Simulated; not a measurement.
# S2Ag2Cu2, a composed functional: a self-consistent calculation at fixed positions

Program: an electronic-structure code (development build), plane waves with its own PAW datasets. The cell is strained, with displaced atoms. It was generated, and needn't be a real material.

## Input

Lengths are in Å, energies in eV and positions fractional. Keys for the starting density, mixing and convergence are left out.

```yaml
crystal:
  lattice:
    - [1.990064, 3.190938, 0.003194]
    - [2.017153, -3.207452, 0.002463]
    - [-0.011133, -0.000877, -7.785745]
  atoms:
    - { symbol: S, position: [0.793032, 0.261196, 0.747469] }
    - { symbol: S, position: [0.246168, 0.787491, 0.257574] }
    - { symbol: Ag, position: [0.945337, 0.962076, 0.975689] }
    - { symbol: Ag, position: [0.000375, 0.98199, 0.493474] }
    - { symbol: Cu, position: [0.45068, 0.552757, 0.76888], spin: 1.0 }
    - { symbol: Cu, position: [0.463165, 0.394972, 0.254626], spin: 1.0 }
kpoints:
  mp_grid: { grid: [3, 3, 1], shift: [0, 0, 0] }
magnetization:
  spin_polarized: true
scf:
  occupations: { method: fermi_dirac, width: 0.1284 }
hamiltonian:
  pseudopotentials: { kind: paw }
  xc:
    exchange: pbe
    correlation: pbe
    exx: { coeff: 0.156, omega: 0.154 }
basis:
  ecutwfc: 420
```

## Result

The hybrid ran on the mesh above. Its free energy and density were then corrected to a 5×5×3 mesh, by adding the change that a PBE run showed between the two meshes.

- Free energy: -30238.5901 eV per cell, -5039.7650 eV per atom (its zero depends on the PAW datasets)
- Valence electrons: 88
- k-points at the start of the run: 5
- Spin: collinear, with every site's spin moment under 0.01 μB

Electrons near each atom are the smooth valence density's integral over a sphere (radii in Å: S 1.32, Ag 1.40, Cu 1.40). The spheres may overlap, only waves up to 11 Å⁻¹ are summed, and the values aren't ionic charges.

| Atom | Electrons |
|---|---|
| S 1 | 5.77 |
| S 2 | 5.86 |
| Ag 3 | 18.15 |
| Ag 4 | 18.14 |
| Cu 5 | 19.09 |
| Cu 6 | 19.18 |

Long-wave Fourier components of the smooth valence density, as the integral over the cell of the density times exp(-iG·r), in electrons:

| h k l | d, Å | Re | Im |
|---|---|---|---|
| 0 0 1 | 7.786 | 1.09 | 1.84 |
| 0 0 2 | 3.893 | -10.4 | 10.6 |
| 0 1 0 | 3.409 | 0.85 | 0.27 |
| 1 0 0 | 3.383 | -2.04 | -3.75 |
| 1 -1 0 | 3.199 | 46.2 | 2.45 |
| 0 1 -1 | 3.125 | 7.00 | 4.02 |
| 0 1 1 | 3.120 | -10.6 | 0.62 |
| 1 0 -1 | 3.106 | 2.89 | 1.64 |
| 1 0 1 | 3.100 | -7.20 | 6.39 |
| 1 -1 -1 | 2.959 | 17.0 | 4.26 |
| 1 -1 1 | 2.959 | -15.0 | 3.73 |
| 0 0 3 | 2.595 | -4.29 | 4.39 |
| 0 1 -2 | 2.567 | 45.8 | 7.20 |
| 0 1 2 | 2.562 | 42.4 | 8.38 |

This state isn't known to be the ground state.
